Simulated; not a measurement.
# W2Mg2, HSE06: a self-consistent calculation at fixed positions

Program: an electronic-structure code (development build), plane waves with its own PAW datasets. The cell is strained, with displaced atoms. It was generated, and needn't be a real material.

## Input

Lengths are in Å, energies in eV and positions fractional. Keys for the starting density, mixing and convergence are left out.

```yaml
crystal:
  lattice:
    - [4.780133, 0.182198, 0.008612]
    - [0.220351, 5.881639, -0.054056]
    - [0.037999, -0.045884, 5.106949]
  atoms:
    - { symbol: W, position: [0.97737, 0.145265, 0.248278] }
    - { symbol: W, position: [0.01003, 0.797857, 0.726081] }
    - { symbol: Mg, position: [0.490016, 0.655774, 0.211402] }
    - { symbol: Mg, position: [0.493974, 0.319328, 0.727508] }
kpoints:
  mp_grid: { grid: [2, 2, 2], shift: [0, 0, 0] }
magnetization:
  spin_polarized: false
scf:
  occupations: { method: fermi_dirac }
hamiltonian:
  pseudopotentials: { kind: paw }
  xc: hse06
basis:
  ecutwfc: 420
```

## Result

The hybrid ran on the mesh above. Its free energy and density were then corrected to a 4×3×4 mesh, by adding the change that a PBE run showed between the two meshes.

- Free energy: -24606.6101 eV per cell, -6151.6525 eV per atom (its zero depends on the PAW datasets)
- Valence electrons: 48
- k-points at the start of the run: 8
- Spin: not polarised

Electrons near each atom are the smooth valence density's integral over a sphere (radii in Å: W 1.40, Mg 1.40). The spheres may overlap, only waves up to 11 Å⁻¹ are summed, and the values aren't ionic charges.

| Atom | Electrons |
|---|---|
| W 1 | 11.65 |
| W 2 | 11.65 |
| Mg 3 | 8.59 |
| Mg 4 | 8.59 |

Long-wave Fourier components of the smooth valence density, as its integral over the cell times exp(-iG·r), in electrons:

| h k l | d, Å | Re | Im |
|---|---|---|---|
| 0 1 0 | 5.868 | 1.98 | 1.25 |
| 0 0 1 | 5.106 | -0.69 | 0.05 |
| 1 0 0 | 4.770 | 4.25 | -0.02 |
| 0 1 -1 | 3.888 | 1.58 | 3.15 |
| 1 1 0 | 3.846 | 17.7 | 3.20 |
| 0 1 1 | 3.817 | -3.28 | -0.70 |
| 1 -1 0 | 3.571 | 13.5 | -1.08 |
| 1 0 1 | 3.504 | -0.36 | -0.17 |
| 1 0 -1 | 3.468 | -3.45 | 0.19 |
| 1 1 -1 | 3.078 | 23.9 | 0.78 |
| 1 1 1 | 3.067 | -23.3 | -7.45 |
| 1 -1 1 | 2.953 | 24.8 | 1.32 |
| 0 2 0 | 2.934 | -14.3 | -3.83 |
| 1 -1 -1 | 2.901 | -24.0 | 5.38 |

This state isn't known to be the ground state.
